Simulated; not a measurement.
# Ag2Si2Sm, PBE: a self-consistent calculation at fixed positions

Program: an electronic-structure code (development build), plane waves with its own PAW datasets. The cell is a known structure type with other elements put in, then strained and with its atoms displaced. It was generated, and needn't be a real material.

## Input

Lengths are in Å, energies in eV and positions fractional. Keys for the starting density, mixing and convergence are left out.

```yaml
crystal:
  lattice:
    - [0.000674, 4.117808, 0.000676]
    - [4.116611, 0.000674, 0.025594]
    - [2.027489, 2.058418, -5.185826]
  atoms:
    - { symbol: Ag, position: [0.740559, 0.260347, 0.501385] }
    - { symbol: Ag, position: [0.249099, 0.745365, 0.501511] }
    - { symbol: Si, position: [0.391676, 0.371795, 0.239637] }
    - { symbol: Si, position: [0.602626, 0.631956, 0.761313] }
    - { symbol: Sm, position: [0.014779, 0.004899, 0.000552] }
kpoints:
  mp_grid: { grid: [5, 5, 4], shift: [0.0, 0.0, 0.0] }
magnetization:
  spin_polarized: false
scf:
  occupations: { method: fermi_dirac }
  lower_state_search: "off"
hamiltonian:
  pseudopotentials: { kind: paw }
  xc: pbe
basis:
  ecutwfc: 420
```

## Result

- Free energy: -24694.2963 eV per cell, -4938.8593 eV per atom (its zero depends on the PAW datasets)
- Energy extrapolated to zero smearing: -24693.8981 eV per cell
- Valence electrons: 62
- k-points at the start of the run: 51
- Spin: not polarised

Electrons near each atom are the smooth valence density's integral over a sphere (radii in Å: Ag 1.40, Si 1.40, Sm 1.40). The spheres may overlap, only waves up to 11 Å⁻¹ are summed, and the values aren't ionic charges.

| Atom | Electrons |
|---|---|
| Ag 1 | 18.47 |
| Ag 2 | 18.47 |
| Si 3 | 3.63 |
| Si 4 | 3.65 |
| Sm 5 | 13.72 |

Long-wave Fourier components of the smooth valence density, as the integral over the cell of the density times exp(-iG·r), in electrons:

| h k l | d, Å | Re | Im |
|---|---|---|---|
| 0 0 1 | 5.199 | -19.7 | 0.25 |
| 0 1 0 | 3.843 | 6.69 | -0.28 |
| 1 0 0 | 3.829 | 6.84 | -1.08 |
| 1 0 1 | 3.828 | 8.87 | -1.05 |
| 0 1 1 | 3.811 | 9.06 | -0.36 |
| 1 1 1 | 2.912 | -14.4 | -1.19 |
| 1 -1 0 | 2.911 | -14.3 | -1.70 |
| 0 1 -1 | 2.667 | 9.71 | -0.23 |
| 1 0 -1 | 2.652 | 8.93 | -0.64 |
| 1 0 2 | 2.651 | 7.89 | -0.76 |
| 0 1 2 | 2.635 | 7.24 | -0.26 |
| 0 0 2 | 2.599 | 28.4 | -0.45 |
| 1 1 0 | 2.550 | 29.2 | -0.56 |
| 1 -1 1 | 2.549 | 29.0 | 0.43 |

This state isn't known to be the ground state. Spin polarisation was switched off, and a magnetic state may lie much lower.
